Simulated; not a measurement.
# P2Ag6O8, a composed functional: a self-consistent calculation at fixed positions

Program: an electronic-structure code (development build), plane waves with its own PAW datasets. The cell is disordered. It was generated, and needn't be a real material.

## Input

Lengths are in Å, energies in eV and positions fractional. Keys for the starting density, mixing and convergence are left out.

```yaml
crystal:
  lattice:
    - [6.687715, 0.457146, 1.684596]
    - [0.748658, 5.762193, -1.089206]
    - [0.457949, -0.126982, 6.438626]
  atoms:
    - { symbol: P, position: [0.828999, 0.234841, 0.332228] }
    - { symbol: P, position: [0.765322, 0.73481, 0.416964] }
    - { symbol: Ag, position: [0.250153, 0.345337, 0.718211] }
    - { symbol: Ag, position: [0.520579, 0.024244, 0.267569] }
    - { symbol: Ag, position: [0.919723, 0.794947, 0.865853] }
    - { symbol: Ag, position: [0.646945, 0.491686, 0.056469] }
    - { symbol: Ag, position: [0.297116, 0.789983, 0.991857] }
    - { symbol: Ag, position: [0.210363, 0.458494, 0.294678] }
    - { symbol: O, position: [0.102755, 0.183703, 0.036041] }
    - { symbol: O, position: [0.946375, 0.183873, 0.828647] }
    - { symbol: O, position: [0.605923, 0.917293, 0.775751] }
    - { symbol: O, position: [0.606968, 0.251171, 0.722843] }
    - { symbol: O, position: [0.601291, 0.560592, 0.669471] }
    - { symbol: O, position: [0.892362, 0.462903, 0.598022] }
    - { symbol: O, position: [0.021438, 0.923854, 0.364804] }
    - { symbol: O, position: [0.511863, 0.442595, 0.429137] }
kpoints:
  mp_grid: { grid: [3, 3, 3], shift: [0.0, 0.5, 0.5] }
magnetization:
  spin_polarized: false
scf:
  occupations: { method: fermi_dirac }
  lower_state_search: "off"
hamiltonian:
  pseudopotentials: { kind: paw }
  xc: { exchange: r2scan, correlation: pbesol }
basis:
  ecutwfc: 500
```

## Result

- Free energy: -51726.0025 eV per cell, -3232.8752 eV per atom (its zero depends on the PAW datasets)
- Energy extrapolated to zero smearing: -51725.8929 eV per cell
- Valence electrons: 172
- k-points at the start of the run: 14
- Spin: not polarised

Electrons near each atom are the smooth valence density's integral over a sphere (radii in Å: P 1.39, Ag 1.40, O 0.95). The spheres may overlap, only waves up to 11 Å⁻¹ are summed, and the values aren't ionic charges.

| Atom | Electrons |
|---|---|
| P 1 | 4.03 |
| P 2 | 4.00 |
| Ag 3 | 17.85 |
| Ag 4 | 17.92 |
| Ag 5 | 17.85 |
| Ag 6 | 17.89 |
| Ag 7 | 17.87 |
| Ag 8 | 17.86 |
| O 9 | 5.43 |
| O 10 | 5.33 |
| O 11 | 5.38 |
| O 12 | 5.34 |
| O 13 | 5.38 |
| O 14 | 5.43 |
| O 15 | 5.43 |
| O 16 | 5.48 |

Long-wave Fourier components of the smooth valence density, as its integral over the cell times exp(-iG·r), in electrons:

| h k l | d, Å | Re | Im |
|---|---|---|---|
| 1 0 0 | 6.414 | -10.1 | -6.85 |
| 0 0 1 | 5.938 | 21.1 | 2.30 |
| 0 1 0 | 5.662 | -18.3 | -0.85 |
| 1 0 1 | 5.392 | -5.79 | 15.0 |
| 1 1 0 | 4.791 | -5.90 | 11.7 |
| 0 1 -1 | 4.740 | 9.26 | 25.3 |
| 1 -1 1 | 4.000 | 2.08 | 10.8 |
| 1 -1 0 | 3.850 | 10.7 | 1.51 |
| 1 1 1 | 3.815 | 17.5 | -18.3 |
| 1 0 -1 | 3.754 | 9.51 | -15.6 |
| 0 1 1 | 3.661 | 6.92 | 16.8 |
| 1 1 -1 | 3.648 | 19.8 | -17.0 |
| 2 0 1 | 3.351 | -25.3 | -4.41 |
| 2 0 0 | 3.207 | -4.06 | -14.2 |

This state isn't known to be the ground state.
